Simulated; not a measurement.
# Ni3Al3Tb2Ho, PBE: a self-consistent calculation at fixed positions

Program: an electronic-structure code (development build), plane waves with its own PAW datasets. The cell is a crystal's, with a point defect. It was generated, and needn't be a real material.

## Input

Lengths are in Å, energies in eV and positions fractional. Keys for the starting density, mixing and convergence are left out.

```yaml
crystal:
  lattice:
    - [7.014093, -0.055221, 0.006136]
    - [-3.554869, 5.893012, 0.025523]
    - [0.003535, 0.019021, 3.916925]
  atoms:
    - { symbol: Ni, position: [0.999827, 0.012877, 0.48465] }
    - { symbol: Al, position: [0.247974, 0.025292, 0.021178] }
    - { symbol: Al, position: [0.749711, 0.763222, 0.02782] }
    - { symbol: Al, position: [0.9959, 0.231866, 0.997141] }
    - { symbol: Ni, position: [0.327746, 0.671799, 0.997895] }
    - { symbol: Ni, position: [0.67733, 0.341878, 0.0096] }
    - { symbol: Tb, position: [0.548266, 0.005168, 0.476393] }
    - { symbol: Tb, position: [0.444146, 0.454843, 0.507616] }
    - { symbol: Ho, position: [0.001485, 0.546837, 0.497714] }
kpoints:
  mp_grid: { grid: [3, 3, 5], shift: [0.5, 0.5, 0.0] }
magnetization:
  spin_polarized: false
scf:
  occupations: { method: fermi_dirac }
  lower_state_search: "off"
hamiltonian:
  pseudopotentials: { kind: paw }
  xc: pbe
basis:
  ecutwfc: 420
```

## Result

- Free energy: -50330.3230 eV per cell, -5592.2581 eV per atom (its zero depends on the PAW datasets)
- Energy extrapolated to zero smearing: -50329.2045 eV per cell
- Valence electrons: 122
- k-points at the start of the run: 23
- Spin: not polarised

Electrons near each atom are the smooth valence density's integral over a sphere (radii in Å: Ni 1.38, Al 1.40, Tb 1.40, Ho 1.40). The spheres may overlap, only waves up to 11 Å⁻¹ are summed, and the values aren't ionic charges.

| Atom | Electrons |
|---|---|
| Ni 1 | 17.72 |
| Al 2 | 2.19 |
| Al 3 | 2.21 |
| Al 4 | 2.28 |
| Ni 5 | 17.70 |
| Ni 6 | 17.70 |
| Tb 7 | 17.03 |
| Tb 8 | 17.00 |
| Ho 9 | 19.09 |

Long-wave Fourier components of the smooth valence density, as its integral over the cell times exp(-iG·r), in electrons:

| h k l | d, Å | Re | Im |
|---|---|---|---|
| 1 -1 0 | 6.062 | -15.8 | 1.42 |
| 1 0 0 | 5.977 | -9.07 | -0.60 |
| 0 1 0 | 5.865 | -14.8 | -0.73 |
| 0 0 1 | 3.917 | -24.7 | -4.19 |
| 2 -1 0 | 3.507 | 27.3 | -13.2 |
| 1 -2 0 | 3.438 | 30.1 | 16.8 |
| 1 1 0 | 3.392 | 26.4 | 11.7 |
| 1 -1 -1 | 3.295 | -14.7 | -2.92 |
| 1 0 1 | 3.286 | -15.7 | 0.83 |
| 1 -1 1 | 3.285 | -15.7 | -0.18 |
| 0 1 1 | 3.272 | -15.0 | -1.96 |
| 1 0 -1 | 3.266 | -19.1 | 0.99 |
| 0 1 -1 | 3.243 | -13.6 | 4.65 |
| 2 -2 0 | 3.031 | 34.5 | 4.53 |

This state isn't known to be the ground state.
